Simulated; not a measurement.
# N2Rh2, HSE06 with spin-orbit coupling: a self-consistent calculation at fixed positions

Program: an electronic-structure code (development build), plane waves with its own PAW datasets. The cell is a known structure type with other elements put in, at an estimated volume. It was generated, and needn't be a real material.

## Input

Lengths are in Å, energies in eV and positions fractional. Keys for the starting density, mixing and convergence are left out.

```yaml
crystal:
  lattice:
    - [1.499697, 2.597548, 0.0]
    - [-1.499697, 2.597548, 0.0]
    - [0.0, 0.0, 4.866678]
  atoms:
    - { symbol: "N", position: [0.33333, 0.33334, 0.0] }
    - { symbol: "N", position: [0.66666, 0.66667, 0.5] }
    - { symbol: Rh, position: [0.33333, 0.33334, 0.3799] }
    - { symbol: Rh, position: [0.66666, 0.66667, 0.8799] }
kpoints:
  mp_grid: { grid: [4, 4, 2], shift: [0, 0, 0] }
magnetization:
  noncollinear: true
  spin_orbit: true
scf:
  occupations: { method: gaussian, width: 0.0493 }
hamiltonian:
  pseudopotentials: { kind: paw_fr }
  xc: hse06
basis:
  ecutwfc: 420
```

## Result

The hybrid ran on the mesh above. Its free energy and density were then corrected to a 7×7×4 mesh, by adding the change that a PBE run showed between the two meshes.

- Free energy: -13570.0609 eV per cell, -3392.5152 eV per atom (its zero depends on the PAW datasets)
- Valence electrons: 44
- k-points at the start of the run: 8
- Spin: spinor wavefunctions, with every site's spin moment under 0.01 μB

Electrons near each atom are the smooth valence density's integral over a sphere (radii in Å: N 1.02, Rh 1.40). The spheres may overlap, only waves up to 11 Å⁻¹ are summed, and the values aren't ionic charges.

| Atom | Electrons |
|---|---|
| N 1 | 5.55 |
| N 2 | 5.55 |
| Rh 3 | 17.88 |
| Rh 4 | 17.88 |

Long-wave Fourier components of the smooth valence density, as its integral over the cell times exp(-iG·r), in electrons:

| h k l | d, Å | Re | Im |
|---|---|---|---|
| 0 1 0 | 2.598 | -12.3 | 0.00 |
| 1 0 0 | 2.598 | -12.3 | 0.00 |
| 1 1 0 | 2.598 | -12.3 | 0.00 |
| 0 0 2 | 2.433 | 6.60 | 17.3 |
| 0 1 1 | 2.292 | -9.62 | 5.80 |
| 0 1 -1 | 2.292 | 9.62 | 5.80 |
| 1 0 1 | 2.292 | -9.62 | 5.80 |
| 1 0 -1 | 2.292 | 9.62 | 5.80 |
| 1 1 1 | 2.292 | 9.62 | -5.80 |
| 1 1 -1 | 2.292 | -9.62 | -5.80 |
| 0 1 2 | 1.776 | -1.95 | -5.47 |
| 0 1 -2 | 1.776 | -1.95 | 5.47 |
| 1 0 2 | 1.776 | -1.95 | -5.47 |
| 1 0 -2 | 1.776 | -1.95 | 5.47 |

This state isn't known to be the ground state.
